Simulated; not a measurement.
# Ce2As2Cd2O2, PBE: a self-consistent calculation at fixed positions

Program: an electronic-structure code (development build), plane waves with its own PAW datasets. The cell is strained, with displaced atoms. It was generated, and needn't be a real material.

## Input

Lengths are in Å, energies in eV and positions fractional. Keys for the starting density, mixing and convergence are left out.

```yaml
crystal:
  lattice:
    - [4.273919, -0.004831, -0.02242]
    - [-0.004831, 4.27243, 0.026037]
    - [-0.049068, 0.056982, 9.344217]
  atoms:
    - { symbol: Ce, position: [0.248699, 0.251467, 0.121563] }
    - { symbol: Ce, position: [0.744212, 0.750353, 0.876541] }
    - { symbol: As, position: [0.249103, 0.24605, 0.694634] }
    - { symbol: As, position: [0.756629, 0.747233, 0.305674] }
    - { symbol: Cd, position: [0.75064, 0.251381, 0.498487] }
    - { symbol: Cd, position: [0.252131, 0.757789, 0.500802] }
    - { symbol: O, position: [0.747435, 0.243928, 0.994618] }
    - { symbol: O, position: [0.24788, 0.747232, 0.001599] }
kpoints:
  mp_grid: { grid: [4, 4, 2], shift: [0.5, 0.5, 0.0] }
magnetization:
  spin_polarized: false
scf:
  occupations: { method: fermi_dirac, width: 0.0135 }
  lower_state_search: "off"
hamiltonian:
  pseudopotentials: { kind: paw }
  xc: pbe
basis:
  ecutwfc: 420
```

## Result

- Free energy: -40515.4035 eV per cell, -5064.4254 eV per atom (its zero depends on the PAW datasets)
- Energy extrapolated to zero smearing: -40515.3910 eV per cell
- Valence electrons: 106
- k-points at the start of the run: 16
- Spin: not polarised

Electrons near each atom are the smooth valence density's integral over a sphere (radii in Å: Ce 1.40, As 1.40, Cd 1.40, O 0.95). The spheres may overlap, only waves up to 11 Å⁻¹ are summed, and the values aren't ionic charges.

| Atom | Electrons |
|---|---|
| Ce 1 | 9.27 |
| Ce 2 | 9.27 |
| As 3 | 14.01 |
| As 4 | 14.02 |
| Cd 5 | 18.76 |
| Cd 6 | 18.76 |
| O 7 | 5.64 |
| O 8 | 5.64 |

Long-wave Fourier components of the smooth valence density, as its integral over the cell times exp(-iG·r), in electrons:

| h k l | d, Å | Re | Im |
|---|---|---|---|
| 0 0 1 | 9.343 | -20.8 | 0.16 |
| 0 0 2 | 4.672 | 25.4 | 0.45 |
| 1 0 0 | 4.274 | 0.20 | -0.01 |
| 0 1 0 | 4.272 | 0.80 | -0.01 |
| 0 1 1 | 3.903 | 12.4 | 0.48 |
| 1 0 -1 | 3.902 | -13.1 | 0.53 |
| 1 0 1 | 3.871 | 12.7 | -0.68 |
| 0 1 -1 | 3.868 | -13.5 | -0.58 |
| 0 1 2 | 3.172 | -22.1 | -0.32 |
| 1 0 -2 | 3.170 | 23.8 | -0.11 |
| 1 0 2 | 3.137 | -24.6 | -0.08 |
| 0 1 -2 | 3.134 | 23.0 | 0.12 |
| 0 0 3 | 3.114 | -7.00 | -0.03 |
| 1 -1 0 | 3.025 | -6.71 | -0.95 |

This state isn't known to be the ground state.
